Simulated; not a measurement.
# F3V, a composed functional: a self-consistent calculation at fixed positions

Program: an electronic-structure code (development build), plane waves with its own PAW datasets. The cell is a known structure type with other elements put in, at an estimated volume. It was generated, and needn't be a real material.

## Input

Lengths are in Å, energies in eV and positions fractional. Keys for the starting density, mixing and convergence are left out.

```yaml
crystal:
  lattice:
    - [3.81656549, 0.0, 0.0]
    - [0.0, 3.81656549, 0.0]
    - [0.0, 0.0, 3.81656549]
  atoms:
    - { symbol: F, position: [0.5, 0.0, 0.0] }
    - { symbol: F, position: [0.0, 0.5, 0.0] }
    - { symbol: F, position: [0.0, 0.0, 0.5] }
    - { symbol: V, position: [0.0, 0.0, 0.0], spin: 2.0 }
kpoints:
  mp_grid: { grid: [3, 3, 3], shift: [0, 0, 0] }
magnetization:
  spin_polarized: true
scf:
  occupations: { method: fermi_dirac }
hamiltonian:
  pseudopotentials: { kind: paw }
  xc:
    exchange: pbe
    correlation: pbe
    exx: { coeff: 0.15, omega: 0.248 }
basis:
  ecutwfc: 420
```

## Result

The hybrid ran on the mesh above. Its free energy and density were then corrected to a 5×5×5 mesh, by adding the change that a PBE run showed between the two meshes.

- Free energy: -5340.1434 eV per cell, -1335.0358 eV per atom (its zero depends on the PAW datasets)
- Valence electrons: 34
- Spin: collinear
- Total spin moment of the cell: about 2.0 μB

Electrons near each atom are the smooth valence density's integral over a sphere (radii in Å: F 0.96, V 1.40). The spheres may overlap, only waves up to 11 Å⁻¹ are summed, and the values aren't ionic charges. The spin moments are the program's own, from other spheres that don't overlap.

| Atom | Electrons | Spin moment, μB |
|---|---|---|
| F 1 | 6.80 | 0.03 |
| F 2 | 6.80 | 0.03 |
| F 3 | 6.80 | 0.03 |
| V 4 | 13.11 | 1.51 |

Long-wave Fourier components of the smooth valence density, as the integral over the cell of the density times exp(-iG·r), in electrons:

| h k l | d, Å | Re | Im |
|---|---|---|---|
| 0 0 1 | 3.817 | 15.4 | 0.00 |
| 0 1 0 | 3.817 | 15.4 | 0.00 |
| 1 0 0 | 3.817 | 15.4 | 0.00 |
| 0 1 1 | 2.699 | 2.45 | 0.00 |
| 0 1 -1 | 2.699 | 2.35 | 0.00 |
| 1 0 1 | 2.699 | 2.35 | 0.00 |
| 1 0 -1 | 2.699 | 2.45 | 0.00 |
| 1 1 0 | 2.699 | 2.35 | 0.00 |
| 1 -1 0 | 2.699 | 2.45 | 0.00 |
| 1 1 1 | 2.204 | -6.88 | 0.00 |
| 1 1 -1 | 2.204 | -6.88 | 0.00 |
| 1 -1 1 | 2.204 | -6.88 | 0.00 |
| 1 -1 -1 | 2.204 | -6.80 | 0.00 |
| 0 0 2 | 1.908 | 16.9 | 0.00 |

This state isn't known to be the ground state. The atoms' spin moments are those before the correction to the finer mesh. A hybrid can settle in a wrong state on a partly filled d or f shell, so these values are doubtful.
